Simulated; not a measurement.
# Hf4Pd2AlB2Fe2, r2SCAN +U: a self-consistent calculation at fixed positions

Program: an electronic-structure code (development build), plane waves with its own PAW datasets. The cell is a stack of two films. It was generated, and needn't be a real material.

## Input

Lengths are in Å, energies in eV and positions fractional. Keys for the starting density, mixing and convergence are left out.

```yaml
crystal:
  lattice:
    - [3.025145, 0.003036, -0.023816]
    - [0.00306, 3.001939, -0.00328]
    - [-0.141442, -0.019327, 18.085343]
  atoms:
    - { symbol: Hf, position: [0.00358, 0.550591, 0.050294] }
    - { symbol: Hf, position: [0.550475, 0.065305, 0.406928] }
    - { symbol: Hf, position: [0.540155, 0.043741, 0.180003] }
    - { symbol: Hf, position: [0.049592, 0.538398, 0.523023] }
    - { symbol: Pd, position: [0.084393, 0.663765, 0.287831], spin: 1.0 }
    - { symbol: Pd, position: [0.593788, 0.059693, 0.639927], spin: -1.0 }
    - { symbol: Al, position: [0.140118, 0.066071, 0.748077] }
    - { symbol: B, position: [0.166511, 0.567082, 0.893566] }
    - { symbol: B, position: [0.145982, 0.086481, 0.865352] }
    - { symbol: Fe, position: [0.619316, 0.589496, 0.821341], spin: 4.0 }
    - { symbol: Fe, position: [0.635154, 0.13287, 0.941371], spin: -4.0 }
kpoints:
  mp_grid: { grid: [6, 6, 1], shift: [0.0, 0.0, 0.0] }
magnetization:
  spin_polarized: true
scf:
  occupations: { method: fermi_dirac }
hamiltonian:
  pseudopotentials: { kind: paw }
  xc: r2scan
  hubbard:
    projectors: all-electron-ortho-atomic
    sites: [{ species: Fe, l: d, u_eff: 4.49 }]
basis:
  ecutwfc: 500
```

## Result

- Free energy: -86724.4365 eV per cell, -7884.0397 eV per atom (its zero depends on the PAW datasets)
- Energy extrapolated to zero smearing: -86724.3537 eV per cell
- Valence electrons: 181
- k-points at the start of the run: 20
- Spin: collinear
- Total spin moment of the cell: about -0.1 μB

Electrons near each atom are the smooth valence density's integral over a sphere (radii in Å: Hf 1.40, Pd 1.40, Al 1.40, B 1.15, Fe 1.40). The spheres may overlap, only waves up to 11 Å⁻¹ are summed, and the values aren't ionic charges. The spin moments are the program's own, from other spheres that don't overlap.

| Atom | Electrons | Spin moment, μB |
|---|---|---|
| Hf 1 | 24.10 | 0.14 |
| Hf 2 | 24.11 | 0.00 |
| Hf 3 | 24.06 | -0.05 |
| Hf 4 | 24.10 | -0.01 |
| Pd 5 | 17.43 | -0.01 |
| Pd 6 | 17.38 | -0.04 |
| Al 7 | 2.61 | -0.02 |
| B 8 | 3.79 | 0.04 |
| B 9 | 3.84 | -0.02 |
| Fe 10 | 16.45 | 2.29 |
| Fe 11 | 16.22 | -2.49 |

Long-wave Fourier components of the smooth valence density, as its integral over the cell times exp(-iG·r), in electrons:

| h k l | d, Å | Re | Im |
|---|---|---|---|
| 0 0 1 | 18.084 | -1.15 | -18.4 |
| 0 0 2 | 9.042 | 18.7 | 0.72 |
| 0 0 3 | 6.028 | -11.9 | 5.06 |
| 0 0 4 | 4.521 | -3.87 | -1.43 |
| 0 0 5 | 3.617 | 15.4 | -13.8 |
| 1 0 0 | 3.025 | -13.2 | 18.3 |
| 0 0 6 | 3.014 | 11.9 | -11.0 |
| 0 1 0 | 3.002 | 2.52 | 0.89 |
| 1 0 -1 | 2.991 | 12.3 | 14.0 |
| 1 0 1 | 2.976 | -10.3 | 4.27 |
| 0 1 -1 | 2.962 | -11.8 | 12.1 |
| 0 1 1 | 2.960 | -3.91 | -12.5 |
| 1 0 -2 | 2.882 | 29.6 | 12.7 |
| 1 0 2 | 2.855 | 21.7 | -13.3 |

This state isn't known to be the ground state.
